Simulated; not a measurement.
# H16, a composed functional: a self-consistent calculation at fixed positions

Program: an electronic-structure code (development build), plane waves with its own PAW datasets. The cell is a slab in vacuum. It was generated, and needn't be a real material.

## Input

Lengths are in Å, energies in eV and positions fractional. Keys for the starting density, mixing and convergence are left out.

```yaml
crystal:
  lattice:
    - [6.260736, 0.0, 0.0]
    - [0.003049, -3.844788, 0.0]
    - [0.0, 0.0, 29.27328292]
  atoms:
    - { symbol: H, position: [0.132076, 0.261187, 0.37120772] }
    - { symbol: H, position: [0.151424, 0.745223, 0.48305983] }
    - { symbol: H, position: [0.138297, 0.243847, 0.59847672] }
    - { symbol: H, position: [0.123169, 0.787289, 0.70748786] }
    - { symbol: H, position: [0.594324, 0.230266, 0.29036716] }
    - { symbol: H, position: [0.624293, 0.751337, 0.40763562] }
    - { symbol: H, position: [0.600604, 0.232484, 0.52610416] }
    - { symbol: H, position: [0.629626, 0.721478, 0.63484482] }
    - { symbol: H, position: [0.383453, 0.248586, 0.36631841] }
    - { symbol: H, position: [0.360428, 0.708131, 0.48381631] }
    - { symbol: H, position: [0.367955, 0.247506, 0.59987426] }
    - { symbol: H, position: [0.359613, 0.76184, 0.70963284] }
    - { symbol: H, position: [0.877124, 0.229896, 0.30338586] }
    - { symbol: H, position: [0.872213, 0.728709, 0.40766621] }
    - { symbol: H, position: [0.87447, 0.248986, 0.5240878] }
    - { symbol: H, position: [0.873291, 0.753627, 0.63569864] }
kpoints:
  mp_grid: { grid: [3, 5, 1], shift: [0.0, 0.0, 0.0] }
magnetization:
  spin_polarized: false
scf:
  occupations: { method: fermi_dirac, width: 0.02 }
  lower_state_search: "off"
hamiltonian:
  pseudopotentials: { kind: paw }
  xc: { exchange: r2scan, correlation: pbe }
efield:
  axis: 3
  dipole_correction: true
  amplitude: -0.103
basis:
  ecutwfc: 500
```

## Result

- Free energy: -229.5783 eV per cell, -14.3486 eV per atom (its zero depends on the PAW datasets)
- Energy extrapolated to zero smearing: -229.5783 eV per cell
- Valence electrons: 16
- k-points at the start of the run: 8
- Spin: not polarised

Electrons near each atom are the smooth valence density's integral over a sphere (radii in Å: H 0.66). The spheres may overlap, only waves up to 11 Å⁻¹ are summed, and the values aren't ionic charges.

| Atom | Electrons |
|---|---|
| H 1 | 0.42 |
| H 2 | 0.47 |
| H 3 | 0.44 |
| H 4 | 0.44 |
| H 5 | 0.40 |
| H 6 | 0.43 |
| H 7 | 0.41 |
| H 8 | 0.43 |
| H 9 | 0.42 |
| H 10 | 0.47 |
| H 11 | 0.45 |
| H 12 | 0.44 |
| H 13 | 0.40 |
| H 14 | 0.43 |
| H 15 | 0.41 |
| H 16 | 0.43 |

Long-wave Fourier components of the smooth valence density, as its integral over the cell times exp(-iG·r), in electrons:

| h k l | d, Å | Re | Im |
|---|---|---|---|
| 0 0 1 | 29.273 | -11.0 | 0.24 |
| 0 0 2 | 14.637 | 1.45 | -0.14 |
| 0 0 3 | 9.758 | 3.22 | -0.06 |
| 0 0 4 | 7.318 | -1.50 | 0.00 |
| 1 0 0 | 6.261 | -0.26 | -0.45 |
| 1 0 1 | 6.122 | 1.87 | 0.48 |
| 1 0 -1 | 6.122 | -1.55 | 0.05 |
| 0 0 5 | 5.855 | -0.92 | 0.18 |
| 1 0 2 | 5.756 | -0.60 | -0.08 |
| 1 0 -2 | 5.756 | 0.52 | 0.01 |
| 1 0 3 | 5.269 | -1.47 | -0.10 |
| 1 0 -3 | 5.269 | 1.69 | 0.41 |
| 0 0 6 | 4.879 | 0.69 | -0.14 |
| 1 0 4 | 4.757 | 0.93 | -0.16 |

This state isn't known to be the ground state.
